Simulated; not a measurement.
# La4H8, r2SCAN: a self-consistent calculation at fixed positions

Program: an electronic-structure code (development build), plane waves with its own PAW datasets. The cell is a known structure type with other elements put in, at an estimated volume, with no exact symmetry. It was generated, and needn't be a real material.

## Input

Lengths are in Å, energies in eV and positions fractional. Keys for the starting density, mixing and convergence are left out.

```yaml
crystal:
  lattice:
    - [6.2851152, 0.02589693, -0.02708525]
    - [0.01570236, 3.80700595, -0.0224074]
    - [-0.03109597, -0.04242624, 7.18696477]
  atoms:
    - { symbol: La, position: [0.294017, 0.172256, 0.901089] }
    - { symbol: La, position: [0.254308, 0.779713, 0.404844] }
    - { symbol: La, position: [0.794908, 0.257835, 0.614578] }
    - { symbol: La, position: [0.779755, 0.739122, 0.091147] }
    - { symbol: H, position: [0.620482, 0.234048, 0.904163] }
    - { symbol: H, position: [0.862908, 0.702272, 0.438895] }
    - { symbol: H, position: [0.123986, 0.244038, 0.573583] }
    - { symbol: H, position: [0.36095, 0.740411, 0.094091] }
    - { symbol: H, position: [0.080947, 0.258846, 0.127057] }
    - { symbol: H, position: [0.464521, 0.792896, 0.647234] }
    - { symbol: H, position: [0.551567, 0.294381, 0.293285] }
    - { symbol: H, position: [0.932506, 0.766311, 0.859973] }
kpoints:
  mp_grid: { grid: [3, 5, 3], shift: [0.0, 0.0, 0.0] }
magnetization:
  spin_polarized: false
scf:
  occupations: { method: gaussian, width: 0.0292 }
  lower_state_search: "off"
hamiltonian:
  pseudopotentials: { kind: paw }
  xc: r2scan
basis:
  ecutwfc: 500
```

## Result

- Free energy: -25191.2508 eV per cell, -2099.2709 eV per atom (its zero depends on the PAW datasets)
- Energy extrapolated to zero smearing: -25191.2496 eV per cell
- Valence electrons: 52
- k-points at the start of the run: 23
- Spin: not polarised

Electrons near each atom are the smooth valence density's integral over a sphere (radii in Å: La 1.40, H 0.66). The spheres may overlap, only waves up to 11 Å⁻¹ are summed, and the values aren't ionic charges.

| Atom | Electrons |
|---|---|
| La 1 | 8.29 |
| La 2 | 8.23 |
| La 3 | 8.25 |
| La 4 | 8.26 |
| H 5 | 0.72 |
| H 6 | 0.69 |
| H 7 | 0.72 |
| H 8 | 0.69 |
| H 9 | 0.66 |
| H 10 | 0.66 |
| H 11 | 0.61 |
| H 12 | 0.71 |

Long-wave Fourier components of the smooth valence density, as its integral over the cell times exp(-iG·r), in electrons:

| h k l | d, Å | Re | Im |
|---|---|---|---|
| 0 0 1 | 7.186 | 0.99 | 1.23 |
| 1 0 0 | 6.285 | 1.29 | -0.15 |
| 1 0 -1 | 4.751 | -1.01 | 1.14 |
| 1 0 1 | 4.711 | -3.20 | 0.64 |
| 0 1 0 | 3.807 | 2.90 | 0.46 |
| 0 0 2 | 3.593 | 7.18 | -0.57 |
| 0 1 -1 | 3.380 | -8.69 | -1.56 |
| 0 1 1 | 3.348 | 10.9 | 1.54 |
| 1 1 0 | 3.268 | -0.66 | -3.16 |
| 1 -1 0 | 3.244 | -1.10 | -4.10 |
| 2 0 0 | 3.142 | -13.4 | 6.15 |
| 1 0 -2 | 3.131 | -11.6 | 2.05 |
| 1 0 2 | 3.108 | 13.6 | -3.62 |
| 1 1 -1 | 2.991 | -12.0 | 2.21 |

This state isn't known to be the ground state.
